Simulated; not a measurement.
# P2Cu2Li, r2SCAN: a self-consistent calculation at fixed positions

Program: an electronic-structure code (development build), plane waves with its own PAW datasets. The cell is strained, with displaced atoms. It was generated, and needn't be a real material.

## Input

Lengths are in Å, energies in eV and positions fractional. Keys for the starting density, mixing and convergence are left out.

```yaml
crystal:
  lattice:
    - [0.002212, 3.981914, 0.060324]
    - [3.840165, 0.002212, -0.12662]
    - [2.076735, 1.917958, -4.674365]
  atoms:
    - { symbol: P, position: [0.403398, 0.445975, 0.212728] }
    - { symbol: P, position: [0.661953, 0.605253, 0.792198] }
    - { symbol: Cu, position: [0.719124, 0.310862, 0.464634] }
    - { symbol: Cu, position: [0.293779, 0.705799, 0.572631] }
    - { symbol: Li, position: [0.97469, 0.993041, 0.000791] }
kpoints:
  mp_grid: { grid: [5, 5, 4], shift: [0.5, 0.0, 0.0] }
magnetization:
  spin_polarized: false
scf:
  occupations: { method: fermi_dirac, width: 0.0121 }
  lower_state_search: "off"
hamiltonian:
  pseudopotentials: { kind: paw }
  xc: r2scan
basis:
  ecutwfc: 500
```

## Result

- Free energy: -14986.8738 eV per cell, -2997.3748 eV per atom (its zero depends on the PAW datasets)
- Energy extrapolated to zero smearing: -14986.8732 eV per cell
- Valence electrons: 51
- k-points at the start of the run: 51
- Spin: not polarised

Electrons near each atom are the smooth valence density's integral over a sphere (radii in Å: P 1.39, Cu 1.40, Li 1.40). The spheres may overlap, only waves up to 11 Å⁻¹ are summed, and the values aren't ionic charges.

| Atom | Electrons |
|---|---|
| P 1 | 5.18 |
| P 2 | 5.19 |
| Cu 3 | 18.97 |
| Cu 4 | 18.95 |
| Li 5 | 2.66 |

Long-wave Fourier components of the smooth valence density, as its integral over the cell times exp(-iG·r), in electrons:

| h k l | d, Å | Re | Im |
|---|---|---|---|
| 0 0 1 | 4.632 | -27.6 | 3.66 |
| 1 0 0 | 3.699 | -8.83 | 1.36 |
| 0 1 1 | 3.629 | -1.64 | 0.74 |
| 1 0 1 | 3.616 | 14.6 | -1.39 |
| 0 1 0 | 3.462 | -12.1 | 1.28 |
| 1 1 1 | 2.765 | -22.3 | 4.95 |
| 1 -1 0 | 2.758 | -19.1 | -0.21 |
| 0 1 2 | 2.487 | 11.5 | -2.72 |
| 1 0 -1 | 2.478 | -0.02 | -0.15 |
| 1 -1 -1 | 2.445 | 26.8 | 3.49 |
| 1 0 2 | 2.404 | -17.8 | 5.72 |
| 1 1 2 | 2.402 | 22.5 | -6.78 |
| 1 1 0 | 2.347 | 27.3 | -2.17 |
| 0 1 -1 | 2.330 | 17.7 | 1.05 |

This state isn't known to be the ground state.
